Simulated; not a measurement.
# Tl2Au2P2Se6, a composed functional: a self-consistent calculation at fixed positions

Program: an electronic-structure code (development build), plane waves with its own PAW datasets. The cell is strained, with displaced atoms. It was generated, and needn't be a real material.

## Input

Lengths are in Å, energies in eV and positions fractional. Keys for the starting density, mixing and convergence are left out.

```yaml
crystal:
  lattice:
    - [6.036684, 3.49661, -0.078269]
    - [6.170669, -3.725417, -0.003978]
    - [-1.816146, -3.500245, -7.239199]
  atoms:
    - { symbol: Tl, position: [0.036269, 0.282185, 0.781355] }
    - { symbol: Tl, position: [0.947493, 0.716994, 0.246734] }
    - { symbol: Au, position: [0.203363, 0.788648, 0.98419] }
    - { symbol: Au, position: [0.74908, 0.24745, 0.997588] }
    - { symbol: P, position: [0.374523, 0.0464, 0.358755] }
    - { symbol: P, position: [0.603736, 0.968534, 0.656186] }
    - { symbol: Se, position: [0.444091, 0.226634, 0.211268] }
    - { symbol: Se, position: [0.57313, 0.791015, 0.798076] }
    - { symbol: Se, position: [0.974569, 0.805576, 0.674561] }
    - { symbol: Se, position: [0.465592, 0.71019, 0.313782] }
    - { symbol: Se, position: [0.013347, 0.199966, 0.303781] }
    - { symbol: Se, position: [0.45654, 0.338439, 0.64245] }
kpoints:
  mp_grid: { grid: [4, 3, 3], shift: [0.0, 0.0, 0.0] }
magnetization:
  spin_polarized: false
scf:
  occupations: { method: fermi_dirac }
  lower_state_search: "off"
hamiltonian:
  pseudopotentials: { kind: paw }
  xc: { exchange: rpbe, correlation: pbe }
basis:
  ecutwfc: 420
```

## Result

- Free energy: -83614.2981 eV per cell, -6967.8582 eV per atom (its zero depends on the PAW datasets)
- Energy extrapolated to zero smearing: -83614.2976 eV per cell
- Valence electrons: 170
- k-points at the start of the run: 19
- Spin: not polarised

Electrons near each atom are the smooth valence density's integral over a sphere (radii in Å: Tl 1.40, Au 1.40, P 1.39, Se 1.40). The spheres may overlap, only waves up to 11 Å⁻¹ are summed, and the values aren't ionic charges.

| Atom | Electrons |
|---|---|
| Tl 1 | 11.12 |
| Tl 2 | 11.12 |
| Au 3 | 17.88 |
| Au 4 | 17.83 |
| P 5 | 5.46 |
| P 6 | 5.78 |
| Se 7 | 15.17 |
| Se 8 | 15.50 |
| Se 9 | 15.22 |
| Se 10 | 15.11 |
| Se 11 | 15.41 |
| Se 12 | 14.98 |

Long-wave Fourier components of the smooth valence density, as its integral over the cell times exp(-iG·r), in electrons:

| h k l | d, Å | Re | Im |
|---|---|---|---|
| 0 0 1 | 7.288 | 13.4 | -1.16 |
| 0 1 0 | 6.074 | 11.3 | 0.34 |
| 1 1 0 | 5.917 | 16.7 | 3.41 |
| 1 0 -1 | 5.837 | 16.6 | 2.20 |
| 0 1 1 | 5.460 | -7.92 | -1.05 |
| 1 0 0 | 5.408 | -5.88 | -2.99 |
| 1 1 -1 | 5.263 | 32.8 | -2.68 |
| 0 1 -1 | 4.141 | 15.0 | -0.42 |
| 1 1 1 | 4.128 | 11.1 | -8.07 |
| 1 0 -2 | 4.011 | 0.73 | -2.63 |
| 0 0 2 | 3.644 | -38.8 | 1.91 |
| 1 0 1 | 3.611 | -4.55 | 5.51 |
| 1 -1 -1 | 3.608 | -28.1 | -7.48 |
| 1 2 0 | 3.601 | -0.86 | -4.70 |

This state isn't known to be the ground state.
